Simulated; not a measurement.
# Ni4Nd2Si4, PBE: a self-consistent calculation at fixed positions

Program: an electronic-structure code (development build), plane waves with its own PAW datasets. The cell is strained, with displaced atoms. It was generated, and needn't be a real material.

## Input

Lengths are in Å, energies in eV and positions fractional. Keys for the starting density, mixing and convergence are left out.

```yaml
crystal:
  lattice:
    - [-1.963321, 2.034477, 4.718034]
    - [3.998335, 0.039789, 0.013369]
    - [2.0429, 5.922795, -4.608992]
  atoms:
    - { symbol: Ni, position: [0.127438, 0.198706, 0.628042] }
    - { symbol: Ni, position: [0.644301, 0.307986, 0.120765] }
    - { symbol: Ni, position: [0.366558, 0.724135, 0.897777] }
    - { symbol: Ni, position: [0.866082, 0.751946, 0.375193] }
    - { symbol: Nd, position: [0.980287, 0.012878, 0.976328] }
    - { symbol: Nd, position: [0.495805, 0.959361, 0.49351] }
    - { symbol: Si, position: [0.009853, 0.386176, 0.29621] }
    - { symbol: Si, position: [0.533874, 0.344536, 0.823754] }
    - { symbol: Si, position: [0.43799, 0.596563, 0.192191] }
    - { symbol: Si, position: [0.942785, 0.645241, 0.678848] }
kpoints:
  mp_grid: { grid: [4, 5, 3], shift: [0.5, 0.0, 0.0] }
magnetization:
  spin_polarized: false
scf:
  occupations: { method: fermi_dirac }
  lower_state_search: "off"
hamiltonian:
  pseudopotentials: { kind: paw }
  xc: pbe
basis:
  ecutwfc: 420
```

## Result

- Free energy: -40567.5347 eV per cell, -4056.7535 eV per atom (its zero depends on the PAW datasets)
- Energy extrapolated to zero smearing: -40566.9579 eV per cell
- Valence electrons: 116
- k-points at the start of the run: 30
- Spin: not polarised

Electrons near each atom are the smooth valence density's integral over a sphere (radii in Å: Ni 1.38, Nd 1.40, Si 1.40). The spheres may overlap, only waves up to 11 Å⁻¹ are summed, and the values aren't ionic charges.

| Atom | Electrons |
|---|---|
| Ni 1 | 18.12 |
| Ni 2 | 18.39 |
| Ni 3 | 18.17 |
| Ni 4 | 18.17 |
| Nd 5 | 11.62 |
| Nd 6 | 11.60 |
| Si 7 | 4.10 |
| Si 8 | 3.89 |
| Si 9 | 3.91 |
| Si 10 | 3.94 |

Long-wave Fourier components of the smooth valence density, as its integral over the cell times exp(-iG·r), in electrons:

| h k l | d, Å | Re | Im |
|---|---|---|---|
| 0 0 1 | 7.253 | 2.29 | -0.29 |
| 1 0 0 | 4.987 | 1.28 | 2.49 |
| 1 0 -1 | 4.696 | -44.6 | -2.26 |
| 1 0 1 | 3.699 | 13.4 | 2.28 |
| 0 1 0 | 3.687 | 8.49 | 2.76 |
| 1 -1 -1 | 3.670 | 8.77 | -0.95 |
| 0 0 2 | 3.627 | 15.5 | 2.32 |
| 0 1 1 | 3.548 | -6.67 | 4.74 |
| 1 -1 0 | 3.487 | 7.39 | -1.59 |
| 1 0 -2 | 3.361 | -4.24 | -1.55 |
| 1 -1 -2 | 3.097 | 4.13 | 7.07 |
| 0 1 -1 | 3.075 | -10.7 | -8.17 |
| 0 1 2 | 2.848 | -36.6 | 5.78 |
| 1 -1 1 | 2.792 | -36.3 | 4.81 |

This state isn't known to be the ground state.
